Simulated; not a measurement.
# Ru2Ga4Tm2, PBE: a self-consistent calculation at fixed positions

Program: an electronic-structure code (development build), plane waves with its own PAW datasets. The cell is a known structure type with other elements put in, then strained and with its atoms displaced. It was generated, and needn't be a real material.

## Input

Lengths are in Å, energies in eV and positions fractional. Keys for the starting density, mixing and convergence are left out.

```yaml
crystal:
  lattice:
    - [4.366549, -0.025784, 0.006339]
    - [2.212822, -5.151415, 0.033243]
    - [-0.009571, 0.039623, -6.429055]
  atoms:
    - { symbol: Ru, position: [0.809421, 0.393661, 0.75434] }
    - { symbol: Ru, position: [0.194169, 0.602197, 0.254611] }
    - { symbol: Ga, position: [0.369008, 0.26264, 0.941908] }
    - { symbol: Ga, position: [0.621339, 0.736274, 0.433306] }
    - { symbol: Ga, position: [0.624082, 0.74249, 0.053039] }
    - { symbol: Ga, position: [0.37917, 0.255787, 0.554717] }
    - { symbol: Tm, position: [0.089868, 0.818729, 0.750657] }
    - { symbol: Tm, position: [0.90931, 0.18117, 0.245265] }
kpoints:
  mp_grid: { grid: [5, 4, 3], shift: [0.5, 0.0, 0.5] }
magnetization:
  spin_polarized: false
scf:
  occupations: { method: fermi_dirac }
  lower_state_search: "off"
hamiltonian:
  pseudopotentials: { kind: paw }
  xc: pbe
basis:
  ecutwfc: 420
```

## Result

- Free energy: -52715.7572 eV per cell, -6589.4697 eV per atom (its zero depends on the PAW datasets)
- Energy extrapolated to zero smearing: -52715.3477 eV per cell
- Valence electrons: 130
- k-points at the start of the run: 31
- Spin: not polarised

Electrons near each atom are the smooth valence density's integral over a sphere (radii in Å: Ru 1.40, Ga 1.40, Tm 1.40). The spheres may overlap, only waves up to 11 Å⁻¹ are summed, and the values aren't ionic charges.

| Atom | Electrons |
|---|---|
| Ru 1 | 15.23 |
| Ru 2 | 15.26 |
| Ga 3 | 12.27 |
| Ga 4 | 12.27 |
| Ga 5 | 12.25 |
| Ga 6 | 12.23 |
| Tm 7 | 20.91 |
| Tm 8 | 20.91 |

Long-wave Fourier components of the smooth valence density, as its integral over the cell times exp(-iG·r), in electrons:

| h k l | d, Å | Re | Im |
|---|---|---|---|
| 0 0 1 | 6.429 | 0.97 | -0.47 |
| 0 1 0 | 5.138 | -7.53 | -0.29 |
| 0 1 -1 | 4.037 | 3.74 | -0.67 |
| 1 1 0 | 4.035 | 10.1 | -0.29 |
| 1 0 0 | 4.002 | 9.54 | -0.31 |
| 0 1 1 | 3.990 | -3.32 | -0.09 |
| 1 1 -1 | 3.429 | 7.81 | -0.98 |
| 1 1 1 | 3.407 | -8.23 | -0.83 |
| 1 0 1 | 3.401 | 8.54 | 1.45 |
| 1 0 -1 | 3.394 | -6.88 | 0.10 |
| 0 0 2 | 3.214 | -25.2 | 1.83 |
| 0 1 -2 | 2.740 | 1.69 | 1.29 |
| 0 1 2 | 2.710 | -1.82 | -2.06 |
| 1 2 0 | 2.710 | 8.78 | 0.30 |

This state isn't known to be the ground state.
